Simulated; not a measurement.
# Cu4Zn2Sn2S8, PBE: a self-consistent calculation at fixed positions

Program: an electronic-structure code (development build), plane waves with its own PAW datasets. The cell is a slab in vacuum. It was generated, and needn't be a real material.

## Input

Lengths are in Å, energies in eV and positions fractional. Keys for the starting density, mixing and convergence are left out.

```yaml
crystal:
  lattice:
    - [5.517602, 0.0, 0.0]
    - [2.68196, 6.204503, 0.0]
    - [0.0, 0.0, 26.61923128]
  atoms:
    - { symbol: Cu, position: [0.94526, 0.094698, 0.34590656], spin: 1.0 }
    - { symbol: Cu, position: [0.744962, 0.507039, 0.53358137], spin: 1.0 }
    - { symbol: Cu, position: [0.077932, 0.876655, 0.48738566], spin: 1.0 }
    - { symbol: Cu, position: [0.846527, 0.266948, 0.68068199], spin: 1.0 }
    - { symbol: Zn, position: [0.685645, 0.660031, 0.3929275], spin: 0.0 }
    - { symbol: Zn, position: [0.46142, 0.094584, 0.58677561], spin: 0.0 }
    - { symbol: Sn, position: [0.377355, 0.279014, 0.43449588], spin: 0.0 }
    - { symbol: Sn, position: [0.1442, 0.667681, 0.6326187], spin: 0.0 }
    - { symbol: S, position: [0.777116, 0.998834, 0.4102516], spin: 0.0 }
    - { symbol: S, position: [0.556313, 0.403492, 0.61011875], spin: 0.0 }
    - { symbol: S, position: [0.083498, 0.362099, 0.3700382], spin: 0.0 }
    - { symbol: S, position: [0.848318, 0.785861, 0.55247023], spin: 0.0 }
    - { symbol: S, position: [0.338313, 0.769991, 0.31931801], spin: 0.0 }
    - { symbol: S, position: [0.126061, 0.180657, 0.51237926], spin: 0.0 }
    - { symbol: S, position: [0.484778, 0.584254, 0.4707668], spin: 0.0 }
    - { symbol: S, position: [0.284157, 0.007517, 0.65027257], spin: 0.0 }
kpoints:
  mp_grid: { grid: [4, 3, 1], shift: [0.5, 0.5, 0.0] }
magnetization:
  spin_polarized: true
scf:
  occupations: { method: fermi_dirac }
hamiltonian:
  pseudopotentials: { kind: paw }
  xc: pbe
efield:
  axis: 3
  dipole_correction: true
basis:
  ecutwfc: 420
```

## Result

- Free energy: -52405.1426 eV per cell, -3275.3214 eV per atom (its zero depends on the PAW datasets)
- Energy extrapolated to zero smearing: -52405.0137 eV per cell
- Valence electrons: 176
- k-points at the start of the run: 6
- Spin: collinear
- Total spin moment of the cell: about 0.9 μB

Electrons near each atom are the smooth valence density's integral over a sphere (radii in Å: Cu 1.40, Zn 1.40, Sn 1.40, S 1.32). The spheres may overlap, only waves up to 11 Å⁻¹ are summed, and the values aren't ionic charges. The spin moments are the program's own, from other spheres that don't overlap.

| Atom | Electrons | Spin moment, μB |
|---|---|---|
| Cu 1 | 18.46 | 0.12 |
| Cu 2 | 18.73 | 0.01 |
| Cu 3 | 18.50 | 0.01 |
| Cu 4 | 18.08 | 0.00 |
| Zn 5 | 11.04 | 0.00 |
| Zn 6 | 11.33 | 0.00 |
| Sn 7 | 12.35 | 0.00 |
| Sn 8 | 12.17 | 0.00 |
| S 9 | 5.45 | 0.02 |
| S 10 | 5.41 | 0.00 |
| S 11 | 5.42 | 0.03 |
| S 12 | 5.37 | 0.00 |
| S 13 | 4.99 | 0.46 |
| S 14 | 5.27 | 0.01 |
| S 15 | 5.43 | 0.01 |
| S 16 | 5.32 | 0.00 |

Long-wave Fourier components of the smooth valence density, as its integral over the cell times exp(-iG·r), in electrons:

| h k l | d, Å | Re | Im |
|---|---|---|---|
| 0 0 1 | 26.619 | -135 | 4.49 |
| 0 0 2 | 13.310 | 45.9 | -2.30 |
| 0 0 3 | 8.873 | 19.7 | -3.81 |
| 0 0 4 | 6.655 | -24.6 | 4.53 |
| 0 1 0 | 6.205 | 5.10 | -11.4 |
| 0 1 1 | 6.043 | 6.97 | -9.76 |
| 0 1 -1 | 6.043 | -9.03 | 13.6 |
| 0 1 2 | 5.623 | -9.99 | 29.4 |
| 0 1 -2 | 5.623 | -4.01 | 2.84 |
| 0 0 5 | 5.324 | -8.97 | 3.80 |
| 0 1 3 | 5.085 | 1.27 | -28.0 |
| 0 1 -3 | 5.085 | 20.0 | -18.4 |
| 1 0 0 | 5.065 | 23.6 | 14.6 |
| 1 1 0 | 5.018 | 30.6 | -19.1 |

This state isn't known to be the ground state.
